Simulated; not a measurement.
# SeHg2Cl6, PBE: a self-consistent calculation at fixed positions

Program: an electronic-structure code (development build), plane waves with its own PAW datasets. The cell is a known structure type with other elements put in, at an estimated volume. It was generated, and needn't be a real material.

## Input

Lengths are in Å, energies in eV and positions fractional. Keys for the starting density, mixing and convergence are left out.

```yaml
crystal:
  lattice:
    - [0.0, 4.897755, 4.897755]
    - [4.897755, 0.0, 4.897755]
    - [4.897755, 4.897755, 0.0]
  atoms:
    - { symbol: Se, position: [0.0, 0.0, 0.0] }
    - { symbol: Hg, position: [0.25, 0.25, 0.25] }
    - { symbol: Hg, position: [0.75, 0.75, 0.75] }
    - { symbol: Cl, position: [0.765, 0.235, 0.235] }
    - { symbol: Cl, position: [0.235, 0.765, 0.235] }
    - { symbol: Cl, position: [0.235, 0.765, 0.765] }
    - { symbol: Cl, position: [0.765, 0.235, 0.765] }
    - { symbol: Cl, position: [0.235, 0.235, 0.765] }
    - { symbol: Cl, position: [0.765, 0.765, 0.235] }
kpoints:
  mp_grid: { grid: [3, 3, 3], shift: [0.0, 0.0, 0.0] }
magnetization:
  spin_polarized: false
scf:
  occupations: { method: gaussian, width: 0.013 }
  lower_state_search: "off"
hamiltonian:
  pseudopotentials: { kind: paw }
  xc: pbe
basis:
  ecutwfc: 420
```

## Result

- Free energy: -39573.9884 eV per cell, -4397.1098 eV per atom (its zero depends on the PAW datasets)
- Energy extrapolated to zero smearing: -39573.9876 eV per cell
- Valence electrons: 98
- k-points at the start of the run: 4
- Spin: not polarised

Electrons near each atom are the smooth valence density's integral over a sphere (radii in Å: Se 1.40, Hg 1.40, Cl 1.28). The spheres may overlap, only waves up to 11 Å⁻¹ are summed, and the values aren't ionic charges.

| Atom | Electrons |
|---|---|
| Se 1 | 15.23 |
| Hg 2 | 18.28 |
| Hg 3 | 18.28 |
| Cl 4 | 6.18 |
| Cl 5 | 6.18 |
| Cl 6 | 6.18 |
| Cl 7 | 6.18 |
| Cl 8 | 6.18 |
| Cl 9 | 6.18 |

Long-wave Fourier components of the smooth valence density, as its integral over the cell times exp(-iG·r), in electrons:

| h k l | d, Å | Re | Im |
|---|---|---|---|
| 0 0 1 | 5.655 | 17.1 | 0.00 |
| 0 1 0 | 5.655 | 17.1 | 0.00 |
| 1 0 0 | 5.655 | 17.1 | 0.00 |
| 1 1 1 | 5.655 | 17.1 | 0.00 |
| 0 1 1 | 4.898 | -8.62 | 0.00 |
| 1 0 1 | 4.898 | -8.62 | 0.00 |
| 1 1 0 | 4.898 | -8.62 | 0.00 |
| 0 1 -1 | 3.463 | 31.1 | 0.00 |
| 1 0 -1 | 3.463 | 31.1 | 0.00 |
| 1 1 2 | 3.463 | 31.1 | 0.00 |
| 1 2 1 | 3.463 | 31.1 | 0.00 |
| 1 -1 0 | 3.463 | 31.1 | 0.00 |
| 2 1 1 | 3.463 | 31.1 | 0.00 |
| 0 1 2 | 2.954 | 9.90 | 0.00 |

This state isn't known to be the ground state.
